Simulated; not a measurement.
# Ga2O6La2, a composed functional: a self-consistent calculation at fixed positions

Program: an electronic-structure code (development build), plane waves with its own PAW datasets. The cell is a slab in vacuum. It was generated, and needn't be a real material.

## Input

Lengths are in Å, energies in eV and positions fractional. Keys for the starting density, mixing and convergence are left out.

```yaml
crystal:
  lattice:
    - [5.727698, 0.0, 0.0]
    - [-0.30703, 7.963963, 0.0]
    - [0.0, 0.0, 12.361938]
  atoms:
    - { symbol: Ga, position: [0.859851, 0.865592, 0.062916] }
    - { symbol: Ga, position: [0.87166, 0.379753, 0.072298] }
    - { symbol: O, position: [0.071765, 0.397021, 0.194023] }
    - { symbol: O, position: [0.633608, 0.848132, 0.191133] }
    - { symbol: O, position: [0.876761, 0.611466, 0.0371] }
    - { symbol: O, position: [0.139013, 0.825049, 0.165008] }
    - { symbol: O, position: [0.576455, 0.4036, 0.179195] }
    - { symbol: O, position: [0.875325, 0.120271, 0.07932] }
    - { symbol: La, position: [0.357726, 0.113884, 0.063528] }
    - { symbol: La, position: [0.360773, 0.594054, 0.068468] }
kpoints:
  mp_grid: { grid: [3, 3, 1], shift: [0.5, 0.5, 0.0] }
magnetization:
  spin_polarized: false
scf:
  occupations: { method: fermi_dirac }
  lower_state_search: "off"
hamiltonian:
  pseudopotentials: { kind: paw }
  xc:
    exchange: { pbe: { weight: 1.0, kappa: 0.915, mu: 0.2166 } }
    correlation: pbe
basis:
  ecutwfc: 420
```

## Result

- Free energy: -23467.0788 eV per cell, -2346.7079 eV per atom (its zero depends on the PAW datasets)
- Energy extrapolated to zero smearing: -23467.0003 eV per cell
- Valence electrons: 84
- k-points at the start of the run: 5
- Spin: not polarised

Electrons near each atom are the smooth valence density's integral over a sphere (radii in Å: Ga 1.40, O 0.95, La 1.40). The spheres may overlap, only waves up to 11 Å⁻¹ are summed, and the values aren't ionic charges.

| Atom | Electrons |
|---|---|
| Ga 1 | 12.15 |
| Ga 2 | 12.50 |
| O 3 | 5.44 |
| O 4 | 5.36 |
| O 5 | 5.58 |
| O 6 | 5.43 |
| O 7 | 5.43 |
| O 8 | 5.52 |
| La 9 | 7.99 |
| La 10 | 8.12 |

Long-wave Fourier components of the smooth valence density, as its integral over the cell times exp(-iG·r), in electrons:

| h k l | d, Å | Re | Im |
|---|---|---|---|
| 0 0 1 | 12.362 | 61.9 | -44.9 |
| 0 1 0 | 7.964 | -5.29 | 2.90 |
| 0 1 1 | 6.695 | -1.58 | 5.48 |
| 0 1 -1 | 6.695 | -4.00 | -1.48 |
| 0 0 2 | 6.181 | 19.3 | -53.9 |
| 1 0 0 | 5.723 | 13.5 | 13.2 |
| 1 0 1 | 5.194 | 17.7 | 6.82 |
| 1 0 -1 | 5.194 | 7.36 | 16.7 |
| 0 1 2 | 4.883 | 1.84 | 2.77 |
| 0 1 -2 | 4.883 | 0.41 | -1.82 |
| 1 -1 0 | 4.735 | -0.25 | 0.24 |
| 1 1 0 | 4.565 | -1.81 | 0.54 |
| 1 -1 1 | 4.422 | 2.62 | -0.72 |
| 1 -1 -1 | 4.422 | -1.94 | -2.63 |

This state isn't known to be the ground state.
